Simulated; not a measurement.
# SnB2O6Mg, r2SCAN: a self-consistent calculation at fixed positions

Program: an electronic-structure code (development build), plane waves with its own PAW datasets. The cell is a crystal's, with a point defect. It was generated, and needn't be a real material.

## Input

Lengths are in Å, energies in eV and positions fractional. Keys for the starting density, mixing and convergence are left out.

```yaml
crystal:
  lattice:
    - [2.381189, 4.19556, -0.119401]
    - [-2.326687, 4.164093, -0.079945]
    - [-2.386571, 1.255853, 5.087783]
  atoms:
    - { symbol: Sn, position: [0.502282, 0.989985, 0.505147] }
    - { symbol: B, position: [0.267271, 0.468962, 0.805429] }
    - { symbol: O, position: [0.73879, 0.534924, 0.188074] }
    - { symbol: O, position: [0.518535, 0.238566, 0.728891] }
    - { symbol: O, position: [0.237333, 0.779995, 0.732932] }
    - { symbol: O, position: [0.973643, 0.506676, 0.732419] }
    - { symbol: O, position: [0.477966, 0.746103, 0.261505] }
    - { symbol: O, position: [0.767887, 0.20542, 0.260076] }
    - { symbol: B, position: [0.019628, 0.498127, 0.257117] }
    - { symbol: Mg, position: [0.987098, 0.016233, 0.992114] }
kpoints:
  mp_grid: { grid: [5, 5, 4], shift: [0.5, 0.0, 0.0] }
magnetization:
  spin_polarized: false
scf:
  occupations: { method: fermi_dirac, width: 0.0116 }
  lower_state_search: "off"
hamiltonian:
  pseudopotentials: { kind: paw }
  xc: r2scan
basis:
  ecutwfc: 500
```

## Result

- Free energy: -11682.6696 eV per cell, -1168.2670 eV per atom (its zero depends on the PAW datasets)
- Energy extrapolated to zero smearing: -11682.6696 eV per cell
- Valence electrons: 66
- k-points at the start of the run: 51
- Spin: not polarised

Electrons near each atom are the smooth valence density's integral over a sphere (radii in Å: Sn 1.40, B 1.15, O 0.95, Mg 1.40). The spheres may overlap, only waves up to 11 Å⁻¹ are summed, and the values aren't ionic charges.

| Atom | Electrons |
|---|---|
| Sn 1 | 12.47 |
| B 2 | 5.74 |
| O 3 | 6.27 |
| O 4 | 5.95 |
| O 5 | 5.98 |
| O 6 | 5.94 |
| O 7 | 5.89 |
| O 8 | 5.84 |
| B 9 | 3.95 |
| Mg 10 | 9.32 |

Long-wave Fourier components of the smooth valence density, as the integral over the cell of the density times exp(-iG·r), in electrons:

| h k l | d, Å | Re | Im |
|---|---|---|---|
| 0 0 1 | 5.096 | -2.63 | 1.26 |
| 1 1 0 | 4.078 | 1.46 | -3.40 |
| 1 0 0 | 3.944 | -4.50 | 4.11 |
| 0 1 1 | 3.932 | -2.41 | -0.67 |
| 1 0 -1 | 3.687 | 4.06 | -1.01 |
| 0 1 0 | 3.612 | 6.82 | 0.89 |
| 1 1 1 | 3.594 | 3.27 | -4.08 |
| 1 1 -1 | 2.889 | 25.4 | 1.65 |
| 0 1 2 | 2.776 | 21.7 | 2.08 |
| 1 0 1 | 2.752 | 25.2 | 4.88 |
| 0 0 2 | 2.548 | -10.4 | -3.46 |
| 1 0 -2 | 2.501 | -0.42 | -2.19 |
| 0 1 -1 | 2.458 | -2.47 | -0.49 |
| 1 1 2 | 2.413 | -4.73 | 2.96 |

This state isn't known to be the ground state.
